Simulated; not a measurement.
# H4K2N2, r2SCAN: a self-consistent calculation at fixed positions

Program: an electronic-structure code (development build), plane waves with its own PAW datasets. The cell matches entry 1537494 of the Crystallography Open Database, at 1.040 times its volume per atom.

## Input

Lengths are in Å, energies in eV and positions fractional. Keys for the starting density, mixing and convergence are left out.

```yaml
crystal:
  lattice:
    - [4.64662711, 0.0, 0.0]
    - [0.0, 3.95561104, 0.0]
    - [-0.63718369, 0.0, 6.27298713]
  atoms:
    - { symbol: H, position: [0.29, 0.04, 0.88] }
    - { symbol: H, position: [0.71, 0.54, 0.12] }
    - { symbol: H, position: [0.71, 0.96, 0.12] }
    - { symbol: H, position: [0.29, 0.46, 0.88] }
    - { symbol: K, position: [0.228, 0.25, 0.295] }
    - { symbol: K, position: [0.772, 0.75, 0.705] }
    - { symbol: "N", position: [0.289, 0.25, 0.778] }
    - { symbol: "N", position: [0.711, 0.75, 0.222] }
kpoints:
  mp_grid: { grid: [4, 5, 3], shift: [0.5, 0.5, 0.0] }
magnetization:
  spin_polarized: false
scf:
  occupations: { method: fermi_dirac, width: 0.067 }
  lower_state_search: "off"
hamiltonian:
  pseudopotentials: { kind: paw }
  xc: r2scan
basis:
  ecutwfc: 500
```

## Result

- Free energy: -3921.5103 eV per cell, -490.1888 eV per atom (its zero depends on the PAW datasets)
- Energy extrapolated to zero smearing: -3921.5103 eV per cell
- Valence electrons: 32
- k-points at the start of the run: 18
- Spin: not polarised

Electrons near each atom are the smooth valence density's integral over a sphere (radii in Å: H 0.66, K 1.40, N 1.02). The spheres may overlap, only waves up to 11 Å⁻¹ are summed, and the values aren't ionic charges.

| Atom | Electrons |
|---|---|
| H 1 | 0.92 |
| H 2 | 0.92 |
| H 3 | 0.92 |
| H 4 | 0.92 |
| K 5 | 7.82 |
| K 6 | 7.82 |
| N 7 | 5.12 |
| N 8 | 5.12 |

Long-wave Fourier components of the smooth valence density, as its integral over the cell times exp(-iG·r), in electrons:

| h k l | d, Å | Re | Im |
|---|---|---|---|
| 0 0 1 | 6.273 | -0.10 | 0.00 |
| 1 0 0 | 4.623 | -1.07 | 0.00 |
| 1 0 -1 | 3.915 | 0.52 | 0.00 |
| 1 0 1 | 3.554 | -2.97 | 0.00 |
| 0 1 1 | 3.346 | -2.32 | 0.00 |
| 0 1 -1 | 3.346 | 2.32 | 0.00 |
| 0 0 2 | 3.136 | -15.8 | 0.00 |
| 1 1 0 | 3.006 | -17.6 | 0.00 |
| 1 -1 0 | 3.006 | 17.6 | 0.00 |
| 1 1 -1 | 2.783 | 4.07 | 0.00 |
| 1 -1 -1 | 2.783 | -4.07 | 0.00 |
| 1 0 -2 | 2.727 | -8.61 | 0.00 |
| 1 1 1 | 2.644 | -1.67 | 0.00 |
| 1 -1 1 | 2.644 | 1.67 | 0.00 |

This state isn't known to be the ground state.
